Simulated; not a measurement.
# B3LiCa4N6, r2SCAN: a self-consistent calculation at fixed positions

Program: an electronic-structure code (development build), plane waves with its own PAW datasets. The cell is a known structure type with other elements put in, then strained and with its atoms displaced. It was generated, and needn't be a real material.

## Input

Lengths are in Å, energies in eV and positions fractional. Keys for the starting density, mixing and convergence are left out.

```yaml
crystal:
  lattice:
    - [-3.624211, 3.479983, 3.423783]
    - [3.651477, -3.418973, 3.390039]
    - [3.670014, 3.464775, -3.362773]
  atoms:
    - { symbol: B, position: [0.983851, 0.483945, 0.508542] }
    - { symbol: B, position: [0.503291, 0.991034, 0.516302] }
    - { symbol: B, position: [0.4807, 0.490847, 8.6e-05] }
    - { symbol: Li, position: [0.001549, 0.998547, 0.987374] }
    - { symbol: Ca, position: [0.507453, 0.533305, 0.504381] }
    - { symbol: Ca, position: [0.48676, 0.992136, 0.983853] }
    - { symbol: Ca, position: [0.978793, 0.99674, 0.505216] }
    - { symbol: Ca, position: [0.976551, 0.486082, 0.968231] }
    - { symbol: "N", position: [0.992765, 0.323958, 0.333737] }
    - { symbol: "N", position: [0.305616, 0.975234, 0.293938] }
    - { symbol: "N", position: [0.016823, 0.673254, 0.68362] }
    - { symbol: "N", position: [0.679561, 0.989013, 0.697352] }
    - { symbol: "N", position: [0.325419, 0.32554, 0.048398] }
    - { symbol: "N", position: [0.68367, 0.684571, 0.994837] }
kpoints:
  mp_grid: { grid: [4, 4, 4], shift: [0.0, 0.0, 0.0] }
magnetization:
  spin_polarized: false
scf:
  occupations: { method: fermi_dirac }
  lower_state_search: "off"
hamiltonian:
  pseudopotentials: { kind: paw }
  xc: r2scan
basis:
  ecutwfc: 500
```

## Result

- Free energy: -10286.9659 eV per cell, -734.7833 eV per atom (its zero depends on the PAW datasets)
- Energy extrapolated to zero smearing: -10286.9659 eV per cell
- Valence electrons: 82
- k-points at the start of the run: 36
- Spin: not polarised

Electrons near each atom are the smooth valence density's integral over a sphere (radii in Å: B 1.15, Li 1.40, Ca 1.40, N 1.02). The spheres may overlap, only waves up to 11 Å⁻¹ are summed, and the values aren't ionic charges.

| Atom | Electrons |
|---|---|
| B 1 | 5.22 |
| B 2 | 4.60 |
| B 3 | 4.61 |
| Li 4 | 3.28 |
| Ca 5 | 8.59 |
| Ca 6 | 8.58 |
| Ca 7 | 8.49 |
| Ca 8 | 8.57 |
| N 9 | 5.24 |
| N 10 | 5.00 |
| N 11 | 5.35 |
| N 12 | 5.34 |
| N 13 | 5.24 |
| N 14 | 5.09 |

Long-wave Fourier components of the smooth valence density, as the integral over the cell of the density times exp(-iG·r), in electrons:

| h k l | d, Å | Re | Im |
|---|---|---|---|
| 0 0 1 | 5.070 | 2.22 | 2.15 |
| 0 1 0 | 5.006 | 1.45 | 2.41 |
| 1 -1 0 | 5.006 | 0.60 | 2.13 |
| 1 0 -1 | 4.969 | 2.30 | -2.47 |
| 1 0 0 | 4.907 | 1.90 | 1.49 |
| 0 1 -1 | 4.821 | 3.91 | -1.50 |
| 1 -1 -1 | 3.660 | -7.02 | -0.52 |
| 1 -1 1 | 3.472 | -8.39 | -5.49 |
| 1 1 -1 | 3.406 | -8.46 | 1.39 |
| 0 1 1 | 2.954 | -9.45 | -1.16 |
| 1 0 -2 | 2.920 | -5.59 | -0.69 |
| 2 -1 -1 | 2.914 | -7.90 | -0.86 |
| 1 -2 0 | 2.910 | -8.92 | -0.77 |
| 1 0 1 | 2.882 | -11.5 | 0.16 |

This state isn't known to be the ground state.
